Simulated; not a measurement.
# Rb, HSE06: a self-consistent calculation at fixed positions

Program: an electronic-structure code (development build), plane waves with its own PAW datasets. The cell is a known structure type with other elements put in, at an estimated volume. It was generated, and needn't be a real material.

## Input

Lengths are in Å, energies in eV and positions fractional. Keys for the starting density, mixing and convergence are left out.

```yaml
crystal:
  lattice:
    - [0.0, 2.847063, 2.847063]
    - [2.847063, 0.0, 2.847063]
    - [2.847063, 2.847063, 0.0]
  atoms:
    - { symbol: Rb, position: [0.0, 0.0, 0.0] }
kpoints:
  mp_grid: { grid: [3, 3, 3], shift: [0, 0, 0] }
magnetization:
  spin_polarized: false
scf:
  occupations: { method: gaussian, width: 0.0706 }
hamiltonian:
  pseudopotentials: { kind: paw }
  xc: hse06
basis:
  ecutwfc: 420
```

## Result

The hybrid ran on the mesh above. Its free energy and density were then corrected to a 6×6×6 mesh, by adding the change that a PBE run showed between the two meshes.

- Free energy: -3269.1951 eV per cell, -3269.1951 eV per atom (its zero depends on the PAW datasets)
- Valence electrons: 9
- k-points at the start of the run: 4
- Spin: not polarised

Electrons near each atom are the smooth valence density's integral over a sphere (radii in Å: Rb 1.40). The spheres may overlap, only waves up to 11 Å⁻¹ are summed, and the values aren't ionic charges.

| Atom | Electrons |
|---|---|
| Rb 1 | 7.49 |

Long-wave Fourier components of the smooth valence density, as its integral over the cell times exp(-iG·r), in electrons:

| h k l | d, Å | Re | Im |
|---|---|---|---|
| 0 0 1 | 3.288 | 4.59 | 0.00 |
| 0 1 0 | 3.288 | 4.59 | 0.00 |
| 1 0 0 | 3.288 | 4.59 | 0.00 |
| 1 1 1 | 3.288 | 4.59 | 0.00 |
| 0 1 1 | 2.847 | 3.87 | 0.00 |
| 1 0 1 | 2.847 | 3.87 | 0.00 |
| 1 1 0 | 2.847 | 3.87 | 0.00 |
| 0 1 -1 | 2.013 | 1.89 | 0.00 |
| 1 0 -1 | 2.013 | 1.89 | 0.00 |
| 1 1 2 | 2.013 | 1.89 | 0.00 |
| 1 -1 0 | 2.013 | 1.89 | 0.00 |
| 1 2 1 | 2.013 | 1.89 | 0.00 |
| 2 1 1 | 2.013 | 1.89 | 0.00 |
| 0 1 2 | 1.717 | 1.03 | 0.00 |

This state isn't known to be the ground state.
